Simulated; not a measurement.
# FI, LDA with spin-orbit coupling: a self-consistent calculation at fixed positions

Program: an electronic-structure code (development build), plane waves with its own PAW datasets. The cell is a known structure type with other elements put in, then strained and with its atoms displaced. It was generated, and needn't be a real material.

## Input

Lengths are in Å, energies in eV and positions fractional. Keys for the starting density, mixing and convergence are left out.

```yaml
crystal:
  lattice:
    - [-0.001145, 2.777277, 2.776383]
    - [2.774144, -0.001551, 2.77679]
    - [2.768496, 2.772035, 0.004097]
  atoms:
    - { symbol: F, position: [0.520592, 0.508793, 0.496936] }
    - { symbol: I, position: [0.878583, 0.109494, 0.034869] }
kpoints:
  mp_grid: { grid: [6, 6, 6], shift: [0.5, 0.0, 0.0] }
magnetization:
  noncollinear: true
  spin_orbit: true
scf:
  occupations: { method: gaussian, width: 0.0719 }
hamiltonian:
  pseudopotentials: { kind: paw_fr }
  xc: lda
basis:
  ecutwfc: 420
```

## Result

- Free energy: -8149.9404 eV per cell, -4074.9702 eV per atom (its zero depends on the PAW datasets)
- Energy extrapolated to zero smearing: -8149.9370 eV per cell
- Valence electrons: 24
- k-points at the start of the run: 108
- Spin: spinor wavefunctions, with every site's spin moment under 0.01 μB

Electrons near each atom are the smooth valence density's integral over a sphere (radii in Å: F 0.96, I 1.40). The spheres may overlap, only waves up to 11 Å⁻¹ are summed, and the values aren't ionic charges.

| Atom | Electrons |
|---|---|
| F 1 | 6.57 |
| I 2 | 14.79 |

Long-wave Fourier components of the smooth valence density, as its integral over the cell times exp(-iG·r), in electrons:

| h k l | d, Å | Re | Im |
|---|---|---|---|
| 0 1 0 | 3.206 | 2.55 | -6.38 |
| 1 0 0 | 3.205 | 2.04 | 7.96 |
| 1 1 1 | 3.204 | 4.95 | -0.61 |
| 0 0 1 | 3.197 | 4.71 | -2.40 |
| 1 0 1 | 2.775 | 13.2 | 4.29 |
| 1 1 0 | 2.775 | 14.3 | -0.25 |
| 0 1 1 | 2.772 | 11.0 | -7.62 |
| 1 -1 0 | 1.964 | 4.58 | 6.00 |
| 2 1 1 | 1.964 | 8.80 | 2.54 |
| 1 2 1 | 1.963 | 8.06 | -5.55 |
| 0 1 -1 | 1.961 | 9.47 | -3.14 |
| 1 0 -1 | 1.959 | 7.30 | 4.68 |
| 1 1 2 | 1.959 | 9.85 | -2.85 |
| 2 0 1 | 1.675 | -1.70 | 5.62 |

This state isn't known to be the ground state.
